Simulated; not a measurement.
# Cl6K2, PBE: a self-consistent calculation at fixed positions

Program: an electronic-structure code (development build), plane waves with its own PAW datasets. The cell is a crystal's, with a point defect. It was generated, and needn't be a real material.

## Input

Lengths are in Å, energies in eV and positions fractional. Keys for the starting density, mixing and convergence are left out.

```yaml
crystal:
  lattice:
    - [-0.001633, 4.896659, 4.89612]
    - [4.900264, -0.002757, 4.897244]
    - [4.901633, 4.899152, -0.004126]
  atoms:
    - { symbol: Cl, position: [0.752307, 0.226252, 0.75237] }
    - { symbol: Cl, position: [0.742302, 0.227429, 0.25649] }
    - { symbol: Cl, position: [0.239712, 0.746723, 0.241948] }
    - { symbol: Cl, position: [0.234485, 0.768736, 0.76001] }
    - { symbol: Cl, position: [0.754619, 0.759624, 0.247444] }
    - { symbol: Cl, position: [0.223768, 0.240939, 0.766227] }
    - { symbol: K, position: [0.747402, 0.72546, 0.771911] }
    - { symbol: K, position: [0.248517, 0.229115, 0.256779] }
kpoints:
  mp_grid: { grid: [3, 3, 3], shift: [0.0, 0.0, 0.0] }
magnetization:
  spin_polarized: false
scf:
  occupations: { method: cold, width: 0.0129 }
  lower_state_search: "off"
hamiltonian:
  pseudopotentials: { kind: paw }
  xc: pbe
basis:
  ecutwfc: 420
```

## Result

- Free energy: -9556.6795 eV per cell, -1194.5849 eV per atom (its zero depends on the PAW datasets)
- Energy extrapolated to zero smearing: -9556.6791 eV per cell
- Valence electrons: 60
- k-points at the start of the run: 14
- Spin: not polarised

Electrons near each atom are the smooth valence density's integral over a sphere (radii in Å: Cl 1.28, K 1.40). The spheres may overlap, only waves up to 11 Å⁻¹ are summed, and the values aren't ionic charges.

| Atom | Electrons |
|---|---|
| Cl 1 | 5.96 |
| Cl 2 | 5.96 |
| Cl 3 | 5.96 |
| Cl 4 | 5.95 |
| Cl 5 | 5.96 |
| Cl 6 | 5.96 |
| K 7 | 7.79 |
| K 8 | 7.79 |

Long-wave Fourier components of the smooth valence density, as its integral over the cell times exp(-iG·r), in electrons:

| h k l | d, Å | Re | Im |
|---|---|---|---|
| 0 0 1 | 5.661 | 1.85 | -0.09 |
| 0 1 0 | 5.659 | 2.73 | 0.05 |
| 1 0 0 | 5.657 | 1.78 | 0.11 |
| 1 1 1 | 5.655 | 2.05 | 0.04 |
| 0 1 1 | 4.902 | -2.83 | 0.32 |
| 1 0 1 | 4.899 | -2.83 | 1.11 |
| 1 1 0 | 4.899 | -2.75 | -0.74 |
| 1 0 -1 | 3.466 | 3.16 | -0.71 |
| 0 1 -1 | 3.466 | 2.72 | 2.24 |
| 1 -1 0 | 3.465 | 3.04 | -0.89 |
| 1 1 2 | 3.465 | 3.11 | -1.50 |
| 1 2 1 | 3.464 | 2.88 | 3.53 |
| 2 1 1 | 3.462 | 3.16 | -0.25 |
| 0 1 2 | 2.956 | -1.44 | 0.09 |

This state isn't known to be the ground state.
